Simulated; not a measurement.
# O4Ho2Na2, r2SCAN: a self-consistent calculation at fixed positions

Program: an electronic-structure code (development build), plane waves with its own PAW datasets. The cell is a known structure type with other elements put in, at an estimated volume. It was generated, and needn't be a real material.

## Input

Lengths are in Å, energies in eV and positions fractional. Keys for the starting density, mixing and convergence are left out.

```yaml
crystal:
  lattice:
    - [0.0, 4.559842, 0.0]
    - [4.559842, 0.0, 0.0]
    - [2.279921, 2.279921, -5.145733]
  atoms:
    - { symbol: O, position: [0.219, 0.219, 0.562] }
    - { symbol: O, position: [0.969, 0.469, 0.062] }
    - { symbol: O, position: [0.531, 0.031, 0.938] }
    - { symbol: O, position: [0.781, 0.781, 0.438] }
    - { symbol: Ho, position: [0.0, 0.0, 0.0] }
    - { symbol: Ho, position: [0.75, 0.25, 0.5] }
    - { symbol: Na, position: [0.5, 0.5, 0.0] }
    - { symbol: Na, position: [0.25, 0.75, 0.5] }
kpoints:
  mp_grid: { grid: [4, 4, 4], shift: [0.0, 0.0, 0.0] }
magnetization:
  spin_polarized: false
scf:
  occupations: { method: fermi_dirac }
  lower_state_search: standard
hamiltonian:
  pseudopotentials: { kind: paw }
  xc: r2scan
basis:
  ecutwfc: 500
```

## Result

- Free energy: -27919.6850 eV per cell, -3489.9606 eV per atom (its zero depends on the PAW datasets)
- Energy extrapolated to zero smearing: -27919.3514 eV per cell
- Valence electrons: 84
- k-points at the start of the run: 36 (the crystal's symmetry wasn't imposed)
- Spin: not polarised

Electrons near each atom are the smooth valence density's integral over a sphere (radii in Å: O 0.95, Ho 1.40, Na 1.40). The spheres may overlap, only waves up to 11 Å⁻¹ are summed, and the values aren't ionic charges.

| Atom | Electrons |
|---|---|
| O 1 | 5.72 |
| O 2 | 5.72 |
| O 3 | 5.72 |
| O 4 | 5.72 |
| Ho 5 | 19.04 |
| Ho 6 | 19.04 |
| Na 7 | 8.53 |
| Na 8 | 8.53 |

Long-wave Fourier components of the smooth valence density, as the integral over the cell of the density times exp(-iG·r), in electrons:

| h k l | d, Å | Re | Im |
|---|---|---|---|
| 0 1 0 | 4.169 | 10.8 | -10.8 |
| 0 1 1 | 4.169 | 10.8 | 10.8 |
| 1 0 0 | 4.169 | 10.8 | 10.8 |
| 1 0 1 | 4.169 | 10.8 | -10.8 |
| 0 1 2 | 2.741 | 1.45 | -1.44 |
| 0 1 -1 | 2.741 | 1.44 | 1.45 |
| 1 0 2 | 2.741 | 1.44 | 1.45 |
| 1 0 -1 | 2.741 | 1.45 | -1.44 |
| 1 1 0 | 2.732 | 22.2 | -0.01 |
| 1 1 2 | 2.732 | 22.2 | -0.01 |
| 1 -1 1 | 2.732 | 22.2 | 0.00 |
| 1 -1 -1 | 2.732 | 22.2 | 0.00 |
| 0 0 2 | 2.573 | 48.3 | 0.00 |
| 0 2 1 | 2.280 | 47.7 | 0.00 |

This state isn't known to be the ground state. Spin polarisation was switched off, and a magnetic state may lie much lower.
